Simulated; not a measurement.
# Ga4Sb4, a composed functional: a self-consistent calculation at fixed positions

Program: an electronic-structure code (development build), plane waves with its own PAW datasets. The cell is strained, with displaced atoms. It was generated, and needn't be a real material.

## Input

Lengths are in Å, energies in eV and positions fractional. Keys for the starting density, mixing and convergence are left out.

```yaml
crystal:
  lattice:
    - [-5.88022, -0.037823, 0.152224]
    - [-0.152224, -0.214959, 6.084281]
    - [-2.978399, 5.915162, 2.903293]
  atoms:
    - { symbol: Ga, position: [0.003689, 0.014046, 0.983296] }
    - { symbol: Ga, position: [0.505048, 0.496641, 0.991997] }
    - { symbol: Ga, position: [0.231484, 0.738991, 0.523954] }
    - { symbol: Ga, position: [0.75105, 0.262471, 0.496504] }
    - { symbol: Sb, position: [0.633883, 0.138067, 0.221883] }
    - { symbol: Sb, position: [0.154465, 0.661763, 0.247327] }
    - { symbol: Sb, position: [0.901546, 0.917867, 0.739812] }
    - { symbol: Sb, position: [0.333444, 0.385943, 0.758821] }
kpoints:
  mp_grid: { grid: [4, 3, 3], shift: [0.5, 0.0, 0.5] }
magnetization:
  spin_polarized: false
scf:
  occupations: { method: fermi_dirac, width: 0.1016 }
  lower_state_search: "off"
hamiltonian:
  pseudopotentials: { kind: paw }
  xc: { exchange: { pbe: 0.36, b88: 0.64 }, correlation: lda }
basis:
  ecutwfc: 420
```

## Result

- Free energy: -41517.4750 eV per cell, -5189.6844 eV per atom (its zero depends on the PAW datasets)
- Energy extrapolated to zero smearing: -41517.4707 eV per cell
- Valence electrons: 112
- k-points at the start of the run: 18
- Spin: not polarised

Electrons near each atom are the smooth valence density's integral over a sphere (radii in Å: Ga 1.40, Sb 1.40). The spheres may overlap, only waves up to 11 Å⁻¹ are summed, and the values aren't ionic charges.

| Atom | Electrons |
|---|---|
| Ga 1 | 12.47 |
| Ga 2 | 12.15 |
| Ga 3 | 12.41 |
| Ga 4 | 12.03 |
| Sb 5 | 13.35 |
| Sb 6 | 13.33 |
| Sb 7 | 13.43 |
| Sb 8 | 13.42 |

Long-wave Fourier components of the smooth valence density, as its integral over the cell times exp(-iG·r), in electrons:

| h k l | d, Å | Re | Im |
|---|---|---|---|
| 0 0 1 | 6.030 | 2.42 | 3.39 |
| 0 1 0 | 5.580 | 1.25 | -2.18 |
| 1 0 0 | 5.302 | 4.02 | -4.32 |
| 0 1 1 | 5.273 | 3.06 | -2.84 |
| 1 0 1 | 5.260 | 0.62 | 6.07 |
| 1 1 1 | 4.330 | 0.01 | -0.74 |
| 1 -1 0 | 4.118 | -0.64 | 2.78 |
| 1 1 0 | 3.617 | 47.6 | 38.7 |
| 1 -1 1 | 3.467 | 32.0 | 40.9 |
| 0 1 -1 | 3.465 | 0.42 | -3.34 |
| 1 1 2 | 3.425 | 35.1 | -37.9 |
| 1 -1 -1 | 3.338 | 41.1 | -37.0 |
| 1 0 -1 | 3.333 | -6.54 | -4.36 |
| 1 0 2 | 3.302 | -0.78 | 5.71 |

This state isn't known to be the ground state.
